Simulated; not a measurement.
# Pd2F2Se10Rb2, a composed functional: a self-consistent calculation at fixed positions

Program: an electronic-structure code (development build), plane waves with its own PAW datasets. The cell is a known structure type with other elements put in, then strained and with its atoms displaced. It was generated, and needn't be a real material.

## Input

Lengths are in Å, energies in eV and positions fractional. Keys for the starting density, mixing and convergence are left out.

```yaml
crystal:
  lattice:
    - [6.330958, -0.003627, 0.004961]
    - [-0.004215, 7.360039, 0.00383]
    - [-1.929595, 0.00574, 8.876671]
  atoms:
    - { symbol: Pd, position: [0.517593, 0.000706, 0.484812] }
    - { symbol: Pd, position: [0.509436, 0.510153, 0.478809] }
    - { symbol: F, position: [0.102528, 0.242, 0.573514] }
    - { symbol: F, position: [0.926129, 0.762754, 0.375353] }
    - { symbol: Se, position: [0.71984, 0.255468, 0.630282] }
    - { symbol: Se, position: [0.283647, 0.749868, 0.347978] }
    - { symbol: Se, position: [0.708427, 0.262524, 0.892456] }
    - { symbol: Se, position: [0.26865, 0.72808, 0.099488] }
    - { symbol: Se, position: [0.037083, 0.739822, 0.661106] }
    - { symbol: Se, position: [0.936285, 0.210117, 0.358315] }
    - { symbol: Se, position: [0.276932, 0.010039, 0.693871] }
    - { symbol: Se, position: [0.692251, 0.503266, 0.283724] }
    - { symbol: Se, position: [0.708639, 0.991312, 0.27886] }
    - { symbol: Se, position: [0.25252, 0.498444, 0.713792] }
    - { symbol: Rb, position: [0.226936, 0.268705, 0.035281] }
    - { symbol: Rb, position: [0.747101, 0.719331, 0.934929] }
kpoints:
  mp_grid: { grid: [3, 3, 2], shift: [0.0, 0.0, 0.5] }
magnetization:
  spin_polarized: false
scf:
  occupations: { method: fermi_dirac }
  lower_state_search: "off"
hamiltonian:
  pseudopotentials: { kind: paw }
  xc: { exchange: { rpw86: 0.78, b88: 0.22 }, correlation: pbe }
basis:
  ecutwfc: 420
```

## Result

- Free energy: -77224.2878 eV per cell, -4826.5180 eV per atom (its zero depends on the PAW datasets)
- Energy extrapolated to zero smearing: -77224.1198 eV per cell
- Valence electrons: 228
- k-points at the start of the run: 9
- Spin: not polarised

Electrons near each atom are the smooth valence density's integral over a sphere (radii in Å: Pd 1.40, F 0.96, Se 1.40, Rb 1.40). The spheres may overlap, only waves up to 11 Å⁻¹ are summed, and the values aren't ionic charges.

| Atom | Electrons |
|---|---|
| Pd 1 | 17.30 |
| Pd 2 | 17.34 |
| F 3 | 6.68 |
| F 4 | 6.63 |
| Se 5 | 15.00 |
| Se 6 | 15.11 |
| Se 7 | 14.92 |
| Se 8 | 15.03 |
| Se 9 | 15.00 |
| Se 10 | 15.13 |
| Se 11 | 14.82 |
| Se 12 | 14.90 |
| Se 13 | 15.12 |
| Se 14 | 14.96 |
| Rb 15 | 7.46 |
| Rb 16 | 7.46 |

Long-wave Fourier components of the smooth valence density, as its integral over the cell times exp(-iG·r), in electrons:

| h k l | d, Å | Re | Im |
|---|---|---|---|
| 0 0 1 | 8.878 | -56.6 | -4.55 |
| 0 1 0 | 7.360 | -2.57 | 1.25 |
| 1 0 0 | 6.188 | -15.4 | 2.58 |
| 1 0 -1 | 5.670 | -12.0 | -11.0 |
| 0 1 1 | 5.669 | 13.9 | -1.02 |
| 0 1 -1 | 5.663 | -29.6 | 6.80 |
| 1 -1 0 | 4.738 | -37.0 | 1.45 |
| 1 1 0 | 4.734 | 42.4 | 4.13 |
| 1 0 1 | 4.637 | 29.6 | 5.13 |
| 1 -1 -1 | 4.495 | -20.5 | 2.59 |
| 1 1 -1 | 4.489 | 10.8 | 12.5 |
| 0 0 2 | 4.439 | -10.9 | 6.23 |
| 1 0 -2 | 4.034 | 20.3 | 8.17 |
| 1 -1 1 | 3.923 | 27.1 | -5.47 |

This state isn't known to be the ground state.
